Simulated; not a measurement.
# NiCl2, r2SCAN: a self-consistent calculation at fixed positions

Program: an electronic-structure code (development build), plane waves with its own PAW datasets. The cell is a known structure type with other elements put in, at an estimated volume. It was generated, and needn't be a real material.

## Input

Lengths are in Å, energies in eV and positions fractional. Keys for the starting density, mixing and convergence are left out.

```yaml
crystal:
  lattice:
    - [3.523703, 0.0, 0.0]
    - [-1.761852, 3.051618, 0.0]
    - [-1.761852, 1.017203, 5.738618]
  atoms:
    - { symbol: Ni, position: [0.0, 0.0, 0.0] }
    - { symbol: Cl, position: [0.58913, 0.41087, 0.7674] }
    - { symbol: Cl, position: [0.41087, 0.58913, 0.2326] }
kpoints:
  mp_grid: { grid: [6, 6, 3], shift: [0.5, 0.5, 0.5] }
magnetization:
  spin_polarized: false
scf:
  occupations: { method: fermi_dirac }
  lower_state_search: "off"
hamiltonian:
  pseudopotentials: { kind: paw }
  xc: r2scan
basis:
  ecutwfc: 500
```

## Result

- Free energy: -8014.0286 eV per cell, -2671.3429 eV per atom (its zero depends on the PAW datasets)
- Energy extrapolated to zero smearing: -8013.9208 eV per cell
- Valence electrons: 32
- k-points at the start of the run: 33
- Spin: not polarised

Electrons near each atom are the smooth valence density's integral over a sphere (radii in Å: Ni 1.38, Cl 1.28). The spheres may overlap, only waves up to 11 Å⁻¹ are summed, and the values aren't ionic charges.

| Atom | Electrons |
|---|---|
| Ni 1 | 17.32 |
| Cl 2 | 6.22 |
| Cl 3 | 6.22 |

Long-wave Fourier components of the smooth valence density, as its integral over the cell times exp(-iG·r), in electrons:

| h k l | d, Å | Re | Im |
|---|---|---|---|
| 0 0 1 | 5.739 | 17.6 | 0.00 |
| 0 1 0 | 3.005 | 7.64 | 0.00 |
| 1 0 0 | 3.005 | 7.64 | 0.00 |
| 1 -1 -1 | 3.005 | 7.64 | 0.00 |
| 0 1 1 | 2.876 | 16.1 | 0.00 |
| 1 0 -1 | 2.876 | 16.1 | 0.00 |
| 1 -1 0 | 2.876 | 16.1 | 0.00 |
| 0 0 2 | 2.869 | 6.94 | 0.00 |
| 0 1 -1 | 2.489 | 9.10 | 0.00 |
| 1 0 1 | 2.489 | 9.10 | 0.00 |
| 1 -1 -2 | 2.489 | 9.09 | 0.00 |
| 0 1 2 | 2.284 | 15.5 | 0.00 |
| 1 0 -2 | 2.284 | 15.5 | 0.00 |
| 1 -1 1 | 2.284 | 15.5 | 0.00 |

This state isn't known to be the ground state.
